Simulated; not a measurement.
# YPd3, PBE: a self-consistent calculation at fixed positions

Program: an electronic-structure code (development build), plane waves with its own PAW datasets. The cell is strained, with displaced atoms. It was generated, and needn't be a real material.

## Input

Lengths are in Å, energies in eV and positions fractional. Keys for the starting density, mixing and convergence are left out.

```yaml
crystal:
  lattice:
    - [4.078888, -0.032952, -0.00263]
    - [-0.032952, 4.093775, 0.017872]
    - [-0.00263, 0.017872, 4.085133]
  atoms:
    - { symbol: "Y", position: [0.996077, 0.004301, 0.983291] }
    - { symbol: Pd, position: [0.009363, 0.536099, 0.498527], spin: 1, spin_axis: [-0.00064, 0.00437, 0.99999] }
    - { symbol: Pd, position: [0.485223, 0.977591, 0.5054], spin: 1, spin_axis: [-0.00064, 0.00437, 0.99999] }
    - { symbol: Pd, position: [0.476028, 0.527658, 0.02585], spin: 1, spin_axis: [-0.00064, 0.00437, 0.99999] }
kpoints:
  mp_grid: { grid: [5, 5, 5], shift: [0.5, 0.0, 0.0] }
magnetization:
  noncollinear: true
  spin_orbit: false
scf:
  occupations: { method: fermi_dirac }
hamiltonian:
  pseudopotentials: { kind: paw }
  xc: pbe
basis:
  ecutwfc: 420
```

## Result

- Free energy: -24770.3581 eV per cell, -6192.5895 eV per atom (its zero depends on the PAW datasets)
- Energy extrapolated to zero smearing: -24770.3261 eV per cell
- Valence electrons: 65
- k-points at the start of the run: 63
- Spin: spinor wavefunctions, with every site's spin moment under 0.01 μB

Electrons near each atom are the smooth valence density's integral over a sphere (radii in Å: Y 1.40, Pd 1.40). The spheres may overlap, only waves up to 11 Å⁻¹ are summed, and the values aren't ionic charges.

| Atom | Electrons |
|---|---|
| Y 1 | 9.09 |
| Pd 2 | 17.40 |
| Pd 3 | 17.40 |
| Pd 4 | 17.39 |

Long-wave Fourier components of the smooth valence density, as its integral over the cell times exp(-iG·r), in electrons:

| h k l | d, Å | Re | Im |
|---|---|---|---|
| 0 1 0 | 4.093 | -6.63 | 7.43 |
| 0 0 1 | 4.085 | -7.28 | -1.18 |
| 1 0 0 | 4.079 | -6.88 | -4.09 |
| 1 -1 0 | 2.913 | -6.72 | 2.50 |
| 0 1 1 | 2.904 | -5.88 | 0.49 |
| 1 0 -1 | 2.888 | -5.81 | -1.69 |
| 1 0 1 | 2.885 | -6.32 | 1.99 |
| 0 1 -1 | 2.879 | -6.45 | -5.11 |
| 1 1 0 | 2.866 | -5.49 | 0.31 |
| 1 -1 -1 | 2.380 | 30.5 | 5.52 |
| 1 -1 1 | 2.364 | 31.1 | 2.98 |
| 1 1 1 | 2.352 | 30.6 | -2.00 |
| 1 1 -1 | 2.340 | 30.3 | 0.62 |
| 0 2 0 | 2.047 | 24.4 | -3.99 |

This state isn't known to be the ground state.
